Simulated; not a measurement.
# Sr2F2Bi2S4, PBE: a self-consistent calculation at fixed positions

Program: an electronic-structure code (development build), plane waves with its own PAW datasets. The cell matches entry 4336114 of the Crystallography Open Database, at 0.997 times its volume per atom.

## Input

Lengths are in Å, energies in eV and positions fractional. Keys for the starting density, mixing and convergence are left out.

```yaml
crystal:
  lattice:
    - [4.075057, 0.0, 0.0]
    - [0.0, 4.075057, 0.0]
    - [0.0, 0.0, 13.800645]
  atoms:
    - { symbol: Sr, position: [0.25, 0.25, 0.1025] }
    - { symbol: Sr, position: [0.75, 0.75, 0.8975] }
    - { symbol: F, position: [0.75, 0.25, 0.0] }
    - { symbol: F, position: [0.25, 0.75, 0.0] }
    - { symbol: Bi, position: [0.25, 0.25, 0.6286] }
    - { symbol: Bi, position: [0.75, 0.75, 0.3714] }
    - { symbol: S, position: [0.25, 0.25, 0.379] }
    - { symbol: S, position: [0.75, 0.75, 0.621] }
    - { symbol: S, position: [0.25, 0.25, 0.811] }
    - { symbol: S, position: [0.75, 0.75, 0.189] }
kpoints:
  mp_grid: { grid: [5, 5, 2], shift: [0.0, 0.0, 0.0] }
magnetization:
  spin_polarized: false
scf:
  occupations: { method: fermi_dirac }
  lower_state_search: "off"
hamiltonian:
  pseudopotentials: { kind: paw }
  xc: pbe
basis:
  ecutwfc: 420
```

## Result

- Free energy: -37118.8210 eV per cell, -3711.8821 eV per atom (its zero depends on the PAW datasets)
- Energy extrapolated to zero smearing: -37118.8203 eV per cell
- Valence electrons: 88
- k-points at the start of the run: 12
- Spin: not polarised

Electrons near each atom are the smooth valence density's integral over a sphere (radii in Å: Sr 1.40, F 0.96, Bi 1.40, S 1.32). The spheres may overlap, only waves up to 11 Å⁻¹ are summed, and the values aren't ionic charges.

| Atom | Electrons |
|---|---|
| Sr 1 | 8.04 |
| Sr 2 | 8.04 |
| F 3 | 6.73 |
| F 4 | 6.73 |
| Bi 5 | 12.64 |
| Bi 6 | 12.64 |
| S 7 | 5.23 |
| S 8 | 5.23 |
| S 9 | 5.34 |
| S 10 | 5.34 |

Long-wave Fourier components of the smooth valence density, as its integral over the cell times exp(-iG·r), in electrons:

| h k l | d, Å | Re | Im |
|---|---|---|---|
| 0 0 1 | 13.801 | 5.16 | 0.00 |
| 0 0 2 | 6.900 | 9.88 | 0.00 |
| 0 0 3 | 4.600 | 21.9 | 0.00 |
| 0 1 1 | 3.908 | 8.85 | 0.00 |
| 0 1 -1 | 3.908 | -8.85 | 0.00 |
| 1 0 1 | 3.908 | 8.85 | 0.00 |
| 1 0 -1 | 3.908 | -8.85 | 0.00 |
| 0 1 2 | 3.509 | -17.3 | 0.00 |
| 0 1 -2 | 3.509 | 17.3 | 0.00 |
| 1 0 2 | 3.509 | -17.3 | 0.00 |
| 1 0 -2 | 3.509 | 17.3 | 0.00 |
| 0 0 4 | 3.450 | -21.1 | 0.00 |
| 0 1 3 | 3.050 | -4.81 | 0.00 |
| 0 1 -3 | 3.050 | 4.81 | 0.00 |

This state isn't known to be the ground state.
